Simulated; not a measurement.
# Lu7Te2Au2, a composed functional: a self-consistent calculation at fixed positions

Program: an electronic-structure code (development build), plane waves with its own PAW datasets. The cell is a known structure type with other elements put in, then strained and with its atoms displaced. It was generated, and needn't be a real material.

## Input

Lengths are in Å, energies in eV and positions fractional. Keys for the starting density, mixing and convergence are left out.

```yaml
crystal:
  lattice:
    - [-2.11449, 7.934308, 4.473446]
    - [3.813058, -0.142351, 0.057876]
    - [1.55778, 8.048537, -4.88595]
  atoms:
    - { symbol: Lu, position: [0.981928, 0.979948, 0.002702] }
    - { symbol: Te, position: [0.24834, 0.761923, 0.743531] }
    - { symbol: Lu, position: [0.907462, 0.283285, 0.371266] }
    - { symbol: Lu, position: [0.614572, 0.285523, 0.09179] }
    - { symbol: Au, position: [0.682448, 0.878693, 0.834378] }
    - { symbol: Au, position: [0.168522, 0.938321, 0.306827] }
    - { symbol: Lu, position: [0.30912, 0.62889, 0.050495] }
    - { symbol: Lu, position: [0.961156, 0.619219, 0.683424] }
    - { symbol: Lu, position: [0.293346, 0.442173, 0.427248] }
    - { symbol: Lu, position: [0.559474, 0.448955, 0.716552] }
    - { symbol: Te, position: [0.640511, 0.622157, 0.338334] }
kpoints:
  mp_grid: { grid: [3, 5, 2], shift: [0.0, 0.5, 0.5] }
magnetization:
  spin_polarized: false
scf:
  occupations: { method: fermi_dirac, width: 0.0331 }
  lower_state_search: "off"
hamiltonian:
  pseudopotentials: { kind: paw }
  xc: { exchange: { rpbe: 0.36, pbe: 0.64 }, correlation: lyp }
basis:
  ecutwfc: 420
```

## Result

- Free energy: -143323.7959 eV per cell, -13029.4360 eV per atom (its zero depends on the PAW datasets)
- Energy extrapolated to zero smearing: -143323.7772 eV per cell
- Valence electrons: 245
- k-points at the start of the run: 15
- Spin: not polarised

Electrons near each atom are the smooth valence density's integral over a sphere (radii in Å: Lu 1.40, Te 1.40, Au 1.40). The spheres may overlap, only waves up to 11 Å⁻¹ are summed, and the values aren't ionic charges.

| Atom | Electrons |
|---|---|
| Lu 1 | 22.81 |
| Te 2 | 14.28 |
| Lu 3 | 22.83 |
| Lu 4 | 22.89 |
| Au 5 | 18.15 |
| Au 6 | 18.12 |
| Lu 7 | 22.91 |
| Lu 8 | 22.90 |
| Lu 9 | 23.01 |
| Lu 10 | 23.04 |
| Te 11 | 14.34 |

Long-wave Fourier components of the smooth valence density, as its integral over the cell times exp(-iG·r), in electrons:

| h k l | d, Å | Re | Im |
|---|---|---|---|
| 0 0 1 | 8.288 | 8.23 | -2.59 |
| 1 0 1 | 7.967 | -30.5 | 3.91 |
| 1 0 0 | 7.923 | 3.61 | -1.86 |
| 1 0 2 | 4.730 | 8.34 | -3.20 |
| 1 0 -1 | 4.702 | 2.73 | 14.9 |
| 2 0 1 | 4.526 | 11.2 | 6.98 |
| 0 0 2 | 4.144 | -11.4 | 13.9 |
| 2 0 2 | 3.984 | -11.1 | 5.56 |
| 2 0 0 | 3.962 | -0.56 | -12.1 |
| 1 -1 0 | 3.761 | 10.2 | -2.08 |
| 0 1 1 | 3.643 | -0.37 | 3.95 |
| 0 1 0 | 3.561 | -36.5 | 12.0 |
| 1 -1 -1 | 3.494 | -14.6 | 0.83 |
| 1 -1 1 | 3.360 | 15.5 | -0.95 |

This state isn't known to be the ground state.
